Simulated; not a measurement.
# Er12Rh4, a composed functional: a self-consistent calculation at fixed positions

Program: an electronic-structure code (development build), plane waves with its own PAW datasets. The cell matches entry 1525130 of the Crystallography Open Database, at 1.005 times its volume per atom.

## Input

Lengths are in Å, energies in eV and positions fractional. Keys for the starting density, mixing and convergence are left out.

```yaml
crystal:
  lattice:
    - [7.0867059, 0.0, 0.0]
    - [0.0, 9.25027971, 0.0]
    - [0.0, 0.0, 6.22828795]
  atoms:
    - { symbol: Er, position: [0.18, 0.061, 0.667] }
    - { symbol: Er, position: [0.32, 0.939, 0.167] }
    - { symbol: Er, position: [0.68, 0.439, 0.833] }
    - { symbol: Er, position: [0.82, 0.561, 0.333] }
    - { symbol: Er, position: [0.82, 0.939, 0.333] }
    - { symbol: Er, position: [0.68, 0.061, 0.833] }
    - { symbol: Er, position: [0.32, 0.561, 0.167] }
    - { symbol: Er, position: [0.18, 0.439, 0.667] }
    - { symbol: Er, position: [0.021, 0.25, 0.138] }
    - { symbol: Er, position: [0.479, 0.75, 0.638] }
    - { symbol: Er, position: [0.521, 0.25, 0.362] }
    - { symbol: Er, position: [0.979, 0.75, 0.862] }
    - { symbol: Rh, position: [0.389, 0.25, 0.937] }
    - { symbol: Rh, position: [0.111, 0.75, 0.437] }
    - { symbol: Rh, position: [0.889, 0.25, 0.563] }
    - { symbol: Rh, position: [0.611, 0.75, 0.063] }
kpoints:
  mp_grid: { grid: [3, 2, 3], shift: [0.0, 0.0, 0.5] }
magnetization:
  spin_polarized: false
scf:
  occupations: { method: gaussian, width: 0.286 }
  lower_state_search: "off"
hamiltonian:
  pseudopotentials: { kind: paw }
  xc: { exchange: { rpbe: 0.44, b88: 0.56 }, correlation: vwn5 }
basis:
  ecutwfc: 420
```

## Result

- Free energy: -172146.5471 eV per cell, -10759.1592 eV per atom (its zero depends on the PAW datasets)
- Energy extrapolated to zero smearing: -172142.8308 eV per cell
- Valence electrons: 332
- k-points at the start of the run: 8
- Spin: not polarised

Electrons near each atom are the smooth valence density's integral over a sphere (radii in Å: Er 1.40, Rh 1.40). The spheres may overlap, only waves up to 11 Å⁻¹ are summed, and the values aren't ionic charges.

| Atom | Electrons |
|---|---|
| Er 1 | 20.13 |
| Er 2 | 20.13 |
| Er 3 | 20.13 |
| Er 4 | 20.13 |
| Er 5 | 20.13 |
| Er 6 | 20.13 |
| Er 7 | 20.13 |
| Er 8 | 20.13 |
| Er 9 | 20.10 |
| Er 10 | 20.10 |
| Er 11 | 20.10 |
| Er 12 | 20.10 |
| Rh 13 | 16.42 |
| Rh 14 | 16.42 |
| Rh 15 | 16.42 |
| Rh 16 | 16.42 |

Long-wave Fourier components of the smooth valence density, as its integral over the cell times exp(-iG·r), in electrons:

| h k l | d, Å | Re | Im |
|---|---|---|---|
| 0 1 1 | 5.166 | 14.0 | 0.00 |
| 0 1 -1 | 5.166 | -14.0 | 0.00 |
| 1 0 1 | 4.678 | -24.1 | 0.00 |
| 1 0 -1 | 4.678 | -24.1 | 0.00 |
| 0 2 0 | 4.625 | -24.3 | 0.00 |
| 1 1 1 | 4.175 | -14.4 | 0.00 |
| 1 1 -1 | 4.175 | -14.4 | 0.00 |
| 1 -1 1 | 4.175 | 14.4 | 0.00 |
| 1 -1 -1 | 4.175 | 14.4 | 0.00 |
| 2 0 0 | 3.543 | -11.2 | 0.00 |
| 2 1 0 | 3.309 | -5.84 | 0.00 |
| 2 -1 0 | 3.309 | 5.84 | 0.00 |
| 1 2 1 | 3.289 | -25.4 | 0.00 |
| 1 2 -1 | 3.289 | -25.4 | 0.00 |

This state isn't known to be the ground state.
